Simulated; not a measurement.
# Na2Cr2Se4, PBE: a self-consistent calculation at fixed positions

Program: an electronic-structure code (development build), plane waves with its own PAW datasets. The cell matches entry 9012110 of the Crystallography Open Database, at 1.007 times its volume per atom.

## Input

Lengths are in Å, energies in eV and positions fractional. Keys for the starting density, mixing and convergence are left out.

```yaml
crystal:
  lattice:
    - [0.0, 2.1597302, 13.52195729]
    - [3.74077009, 0.0, 0.0]
    - [0.0, -2.1597302, 6.76097864]
  atoms:
    - { symbol: Na, position: [0.0, 0.5, 0.5] }
    - { symbol: Na, position: [0.5, 0.0, 0.5] }
    - { symbol: Cr, position: [0.0, 0.0, 0.0], spin: 3, spin_axis: [-0.40061, -0.91038, 0.10353] }
    - { symbol: Cr, position: [0.5, 0.5, 0.0], spin: 3, spin_axis: [-0.46224, -0.75304, -0.46826] }
    - { symbol: Se, position: [0.2655, 0.0, 0.2655] }
    - { symbol: Se, position: [0.7655, 0.5, 0.2655] }
    - { symbol: Se, position: [0.2345, 0.5, 0.7345] }
    - { symbol: Se, position: [0.7345, 0.0, 0.7345] }
kpoints:
  mp_grid: { grid: [3, 5, 6], shift: [0.5, 0.0, 0.5] }
magnetization:
  noncollinear: true
  spin_orbit: false
scf:
  occupations: { method: fermi_dirac, width: 0.1098 }
hamiltonian:
  pseudopotentials: { kind: paw }
  xc: pbe
basis:
  ecutwfc: 420
```

## Result

- Free energy: -31611.0834 eV per cell, -3951.3854 eV per atom (its zero depends on the PAW datasets)
- Energy extrapolated to zero smearing: -31611.0796 eV per cell
- Valence electrons: 110
- k-points at the start of the run: 27
- Spin: spinor wavefunctions
- Total spin moment of the cell: about (-2.7, -5.2, -1.1) μB

Electrons near each atom are the smooth valence density's integral over a sphere (radii in Å: Na 1.40, Cr 1.40, Se 1.40). The spheres may overlap, only waves up to 11 Å⁻¹ are summed, and the values aren't ionic charges. The spin moments are the program's own, under a smooth weight round each atom that overlaps its neighbours', so an atom can show some of a neighbour's spin and they needn't add up to the total.

| Atom | Electrons | Spin moment (x, y, z), μB |
|---|---|---|
| Na 1 | 8.29 | 0.00, 0.00, 0.00 |
| Na 2 | 8.29 | 0.00, 0.00, 0.00 |
| Cr 3 | 13.25 | -1.23, -2.38, -0.52 |
| Cr 4 | 13.25 | -1.23, -2.38, -0.52 |
| Se 5 | 15.11 | 0.01, 0.02, 0.01 |
| Se 6 | 15.11 | 0.01, 0.02, 0.01 |
| Se 7 | 15.11 | 0.01, 0.02, 0.01 |
| Se 8 | 15.11 | 0.01, 0.02, 0.01 |

Long-wave Fourier components of the smooth valence density, as its integral over the cell times exp(-iG·r), in electrons:

| h k l | d, Å | Re | Im |
|---|---|---|---|
| 2 0 1 | 6.761 | 25.9 | 0.00 |
| 4 0 2 | 3.381 | -5.26 | 0.00 |
| 1 1 0 | 3.199 | 1.43 | 0.00 |
| 1 -1 0 | 3.199 | 1.43 | 0.00 |
| 0 0 1 | 3.199 | 1.43 | 0.00 |
| 1 1 1 | 3.086 | -11.2 | 0.00 |
| 1 -1 1 | 3.086 | -11.2 | 0.00 |
| 2 0 0 | 3.086 | -11.2 | 0.00 |
| 3 1 1 | 2.730 | 68.1 | 0.00 |
| 3 -1 1 | 2.730 | 68.1 | 0.00 |
| 2 0 2 | 2.730 | 68.1 | 0.00 |
| 3 1 2 | 2.531 | -13.8 | 0.00 |
| 3 -1 2 | 2.531 | -13.8 | 0.00 |
| 4 0 1 | 2.531 | -13.8 | 0.00 |

This state isn't known to be the ground state.
